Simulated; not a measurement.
# Ba2BiSbO6, PBE: a self-consistent calculation at fixed positions

Program: an electronic-structure code (development build), plane waves with its own PAW datasets. The cell is strained, with displaced atoms. It was generated, and needn't be a real material.

## Input

Lengths are in Å, energies in eV and positions fractional. Keys for the starting density, mixing and convergence are left out.

```yaml
crystal:
  lattice:
    - [2.999906, 1.794653, 4.919559]
    - [-3.060582, 1.72445, 4.981769]
    - [-0.091135, -3.469366, 4.933013]
  atoms:
    - { symbol: Ba, position: [0.253871, 0.247952, 0.249311] }
    - { symbol: Ba, position: [0.740724, 0.749179, 0.752048] }
    - { symbol: Bi, position: [0.999235, 0.992712, 0.000197] }
    - { symbol: Sb, position: [0.49806, 0.494347, 0.497264] }
    - { symbol: O, position: [0.75949, 0.701384, 0.269403] }
    - { symbol: O, position: [0.269232, 0.771636, 0.70066] }
    - { symbol: O, position: [0.70795, 0.274076, 0.774298] }
    - { symbol: O, position: [0.240958, 0.307376, 0.725297] }
    - { symbol: O, position: [0.738851, 0.256497, 0.27531] }
    - { symbol: O, position: [0.306095, 0.735835, 0.23009] }
kpoints:
  mp_grid: { grid: [4, 4, 4], shift: [0.0, 0.5, 0.0] }
magnetization:
  spin_polarized: false
scf:
  occupations: { method: gaussian, width: 0.1236 }
  lower_state_search: "off"
hamiltonian:
  pseudopotentials: { kind: paw }
  xc: pbe
basis:
  ecutwfc: 420
```

## Result

- Free energy: -34189.6597 eV per cell, -3418.9660 eV per atom (its zero depends on the PAW datasets)
- Energy extrapolated to zero smearing: -34189.6597 eV per cell
- Valence electrons: 86
- k-points at the start of the run: 32
- Spin: not polarised

Electrons near each atom are the smooth valence density's integral over a sphere (radii in Å: Ba 1.40, Bi 1.40, Sb 1.40, O 0.95). The spheres may overlap, only waves up to 11 Å⁻¹ are summed, and the values aren't ionic charges.

| Atom | Electrons |
|---|---|
| Ba 1 | 7.36 |
| Ba 2 | 7.36 |
| Bi 3 | 12.79 |
| Sb 4 | 13.91 |
| O 5 | 5.69 |
| O 6 | 5.66 |
| O 7 | 5.69 |
| O 8 | 5.72 |
| O 9 | 5.69 |
| O 10 | 5.73 |

Long-wave Fourier components of the smooth valence density, as the integral over the cell of the density times exp(-iG·r), in electrons:

| h k l | d, Å | Re | Im |
|---|---|---|---|
| 1 0 0 | 4.965 | -4.70 | 0.07 |
| 1 1 1 | 4.944 | -3.08 | -0.08 |
| 0 1 0 | 4.931 | -4.78 | 0.21 |
| 0 0 1 | 4.920 | -2.85 | -0.47 |
| 0 1 1 | 4.339 | 20.4 | 0.54 |
| 1 1 0 | 4.287 | 20.8 | -0.95 |
| 1 0 1 | 4.210 | 20.6 | 1.50 |
| 1 0 -1 | 3.052 | 14.3 | 0.95 |
| 1 2 1 | 3.048 | 15.5 | 2.25 |
| 1 -1 0 | 3.029 | 14.6 | -0.73 |
| 2 1 1 | 3.017 | 15.0 | 2.05 |
| 1 1 2 | 3.014 | 14.9 | 1.86 |
| 0 1 -1 | 2.991 | 14.7 | -0.28 |
| 1 -1 -1 | 2.613 | -0.84 | 0.01 |

This state isn't known to be the ground state.
